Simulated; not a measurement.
# Cu4Te5Zr2, PBE: a self-consistent calculation at fixed positions

Program: an electronic-structure code (development build), plane waves with its own PAW datasets. The cell is a crystal's, with a point defect. It was generated, and needn't be a real material.

## Input

Lengths are in Å, energies in eV and positions fractional. Keys for the starting density, mixing and convergence are left out.

```yaml
crystal:
  lattice:
    - [0.032091, 4.142148, 0.061889]
    - [10.233628, -1.99117, 0.159234]
    - [0.778386, -0.102182, -7.037739]
  atoms:
    - { symbol: Cu, position: [0.931755, 0.901678, 0.144846] }
    - { symbol: Cu, position: [0.063025, 0.097504, 0.853482] }
    - { symbol: Te, position: [0.423175, 0.831085, 0.360188] }
    - { symbol: Te, position: [0.608839, 0.170635, 0.631361] }
    - { symbol: Te, position: [0.258102, 0.497499, 0.791513] }
    - { symbol: Te, position: [0.724175, 0.504179, 0.196281] }
    - { symbol: Cu, position: [0.263249, 0.578981, 0.41539] }
    - { symbol: Cu, position: [0.729733, 0.418397, 0.579049] }
    - { symbol: Te, position: [0.089987, 0.171766, 0.185964] }
    - { symbol: Zr, position: [0.312078, 0.70646, 0.066463] }
    - { symbol: Zr, position: [0.622689, 0.293047, 0.923655] }
kpoints:
  mp_grid: { grid: [5, 2, 3], shift: [0.0, 0.5, 0.0] }
magnetization:
  spin_polarized: false
scf:
  occupations: { method: cold, width: 0.0468 }
  lower_state_search: "off"
hamiltonian:
  pseudopotentials: { kind: paw }
  xc: pbe
basis:
  ecutwfc: 420
```

## Result

- Free energy: -69769.9969 eV per cell, -6342.7270 eV per atom (its zero depends on the PAW datasets)
- Energy extrapolated to zero smearing: -69769.9969 eV per cell
- Valence electrons: 180
- k-points at the start of the run: 15
- Spin: not polarised

Electrons near each atom are the smooth valence density's integral over a sphere (radii in Å: Cu 1.40, Te 1.40, Zr 1.40). The spheres may overlap, only waves up to 11 Å⁻¹ are summed, and the values aren't ionic charges.

| Atom | Electrons |
|---|---|
| Cu 1 | 18.43 |
| Cu 2 | 18.48 |
| Te 3 | 14.31 |
| Te 4 | 14.33 |
| Te 5 | 14.21 |
| Te 6 | 14.17 |
| Cu 7 | 18.53 |
| Cu 8 | 18.56 |
| Te 9 | 14.16 |
| Zr 10 | 10.01 |
| Zr 11 | 10.14 |

Long-wave Fourier components of the smooth valence density, as its integral over the cell times exp(-iG·r), in electrons:

| h k l | d, Å | Re | Im |
|---|---|---|---|
| 0 1 0 | 10.207 | -16.6 | -13.5 |
| 0 0 1 | 7.049 | 4.31 | -13.2 |
| 0 1 1 | 6.066 | 65.7 | -9.52 |
| 0 1 -1 | 5.566 | -14.1 | 2.53 |
| 0 2 0 | 5.104 | 19.0 | -10.6 |
| 0 2 1 | 4.327 | 4.10 | 1.67 |
| 1 0 0 | 4.072 | 5.79 | -5.66 |
| 1 -1 0 | 4.043 | 1.99 | 6.00 |
| 0 2 -1 | 3.964 | -19.9 | -9.58 |
| 1 -1 -1 | 3.581 | 32.4 | 8.44 |
| 1 1 0 | 3.567 | 49.7 | -7.04 |
| 1 0 -1 | 3.543 | 32.0 | 2.96 |
| 0 0 2 | 3.524 | -11.2 | -8.37 |
| 1 0 1 | 3.509 | 23.7 | -11.5 |

This state isn't known to be the ground state.
